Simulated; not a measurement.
# BaYNiO5, a composed functional: a self-consistent calculation at fixed positions

Program: an electronic-structure code (development build), plane waves with its own PAW datasets. The cell is a crystal's, with a point defect. It was generated, and needn't be a real material.

## Input

Lengths are in Å, energies in eV and positions fractional. Keys for the starting density, mixing and convergence are left out.

```yaml
crystal:
  lattice:
    - [-0.001445, 5.682925, 0.008889]
    - [3.722281, -0.000943, 0.003193]
    - [1.855611, 2.832255, -5.640489]
  atoms:
    - { symbol: Ba, position: [0.500933, 0.957994, 0.002983] }
    - { symbol: "Y", position: [0.806464, 0.795385, 0.403804] }
    - { symbol: Ni, position: [0.021369, 0.502956, 0.996949] }
    - { symbol: O, position: [0.387761, 0.626262, 0.711755] }
    - { symbol: O, position: [0.905665, 0.676767, 0.687253] }
    - { symbol: O, position: [0.591729, 0.383967, 0.306325] }
    - { symbol: O, position: [0.09016, 0.332243, 0.293862] }
    - { symbol: O, position: [0.978235, 0.981223, 0.02623] }
kpoints:
  mp_grid: { grid: [2, 3, 2], shift: [0, 0, 0] }
magnetization:
  spin_polarized: false
scf:
  occupations: { method: gaussian, width: 0.0197 }
hamiltonian:
  pseudopotentials: { kind: paw }
  xc: { exchange: pbe, correlation: pbe, exx: { coeff: 0.191 } }
total_charge: 1
basis:
  ecutwfc: 420
```

## Result

The hybrid ran on the mesh above. Its free energy and density were then corrected to a 4×5×3 mesh, by adding the change that a PBE run showed between the two meshes.

- Free energy: -18482.6246 eV per cell, -2310.3281 eV per atom (its zero depends on the PAW datasets)
- Valence electrons: 68
- k-points at the start of the run: 8
- Spin: not polarised

Electrons near each atom are the smooth valence density's integral over a sphere (radii in Å: Ba 1.40, Y 1.40, Ni 1.38, O 0.95). The spheres may overlap, only waves up to 11 Å⁻¹ are summed, and the values aren't ionic charges.

| Atom | Electrons |
|---|---|
| Ba 1 | 7.31 |
| Y 2 | 9.06 |
| Ni 3 | 17.78 |
| O 4 | 5.38 |
| O 5 | 5.41 |
| O 6 | 5.40 |
| O 7 | 5.46 |
| O 8 | 5.68 |

Long-wave Fourier components of the smooth valence density, as its integral over the cell times exp(-iG·r), in electrons:

| h k l | d, Å | Re | Im |
|---|---|---|---|
| 0 0 1 | 5.646 | 14.8 | -5.50 |
| 1 0 0 | 5.083 | 17.8 | 5.64 |
| 1 0 1 | 5.070 | 16.9 | -10.0 |
| 0 1 0 | 3.537 | -14.8 | 8.26 |
| 0 1 1 | 3.533 | -13.9 | -4.76 |
| 1 0 -1 | 3.143 | 8.61 | -4.31 |
| 1 0 2 | 3.134 | 10.2 | 0.96 |
| 1 -1 0 | 3.115 | -4.50 | 2.41 |
| 1 1 1 | 3.113 | -9.96 | 1.10 |
| 2 0 1 | 2.841 | 7.79 | -4.72 |
| 0 0 2 | 2.823 | 8.12 | 3.45 |
| 1 1 0 | 2.730 | -14.2 | 5.39 |
| 1 -1 -1 | 2.728 | -15.7 | 7.36 |
| 1 -1 1 | 2.727 | -16.0 | -0.45 |

This state isn't known to be the ground state.
